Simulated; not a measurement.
# Cs2Zr2Cu2Se6, PBEsol: a self-consistent calculation at fixed positions

Program: an electronic-structure code (development build), plane waves with its own PAW datasets. The cell is a slab in vacuum. It was generated, and needn't be a real material.

## Input

Lengths are in Å, energies in eV and positions fractional. Keys for the starting density, mixing and convergence are left out.

```yaml
crystal:
  lattice:
    - [3.98922, 0.0, 0.0]
    - [-0.014667, -10.468047, 0.0]
    - [0.0, 0.0, 18.725547]
  atoms:
    - { symbol: Cs, position: [0.196839, 0.750805, 0.386384] }
    - { symbol: Cs, position: [0.622761, 0.219858, 0.385737] }
    - { symbol: Zr, position: [0.154357, 0.992726, 0.156544] }
    - { symbol: Zr, position: [0.199327, 0.510197, 0.141247] }
    - { symbol: Cu, position: [0.652609, 0.737293, 0.171548] }
    - { symbol: Cu, position: [0.636133, 0.290563, 0.119041] }
    - { symbol: Se, position: [0.698762, 0.953333, 0.23823] }
    - { symbol: Se, position: [0.755283, 0.434257, 0.062073] }
    - { symbol: Se, position: [0.62394, 0.039834, 0.06702] }
    - { symbol: Se, position: [0.727431, 0.552842, 0.256408] }
    - { symbol: Se, position: [0.200818, 0.761954, 0.104155] }
    - { symbol: Se, position: [0.216841, 0.260881, 0.211868] }
kpoints:
  mp_grid: { grid: [5, 2, 1], shift: [0.0, 0.5, 0.0] }
magnetization:
  spin_polarized: false
scf:
  occupations: { method: cold, width: 0.0152 }
  lower_state_search: "off"
hamiltonian:
  pseudopotentials: { kind: paw }
  xc: pbesol
basis:
  ecutwfc: 420
```

## Result

- Free energy: -65159.0605 eV per cell, -5429.9217 eV per atom (its zero depends on the PAW datasets)
- Energy extrapolated to zero smearing: -65159.0605 eV per cell
- Valence electrons: 176
- k-points at the start of the run: 5
- Spin: not polarised

Electrons near each atom are the smooth valence density's integral over a sphere (radii in Å: Cs 1.40, Zr 1.40, Cu 1.40, Se 1.40). The spheres may overlap, only waves up to 11 Å⁻¹ are summed, and the values aren't ionic charges.

| Atom | Electrons |
|---|---|
| Cs 1 | 6.66 |
| Cs 2 | 6.66 |
| Zr 3 | 10.10 |
| Zr 4 | 9.93 |
| Cu 5 | 18.69 |
| Cu 6 | 19.13 |
| Se 7 | 15.22 |
| Se 8 | 15.78 |
| Se 9 | 15.04 |
| Se 10 | 14.94 |
| Se 11 | 15.22 |
| Se 12 | 14.96 |

Long-wave Fourier components of the smooth valence density, as its integral over the cell times exp(-iG·r), in electrons:

| h k l | d, Å | Re | Im |
|---|---|---|---|
| 0 0 1 | 18.726 | 69.8 | -129 |
| 0 1 0 | 10.468 | -3.43 | 1.34 |
| 0 0 2 | 9.363 | -32.4 | -84.0 |
| 0 1 1 | 9.137 | 1.92 | -2.02 |
| 0 1 -1 | 9.137 | -8.15 | -6.64 |
| 0 1 2 | 6.979 | -0.79 | -7.62 |
| 0 1 -2 | 6.979 | 0.69 | -12.8 |
| 0 0 3 | 6.242 | -45.8 | -30.4 |
| 0 1 3 | 5.361 | -9.09 | -5.47 |
| 0 1 -3 | 5.361 | 6.27 | -9.16 |
| 0 2 0 | 5.234 | -8.65 | 9.81 |
| 0 2 1 | 5.041 | 11.0 | 21.2 |
| 0 2 -1 | 5.041 | 0.96 | 3.62 |
| 0 0 4 | 4.681 | -26.3 | 4.44 |

This state isn't known to be the ground state.
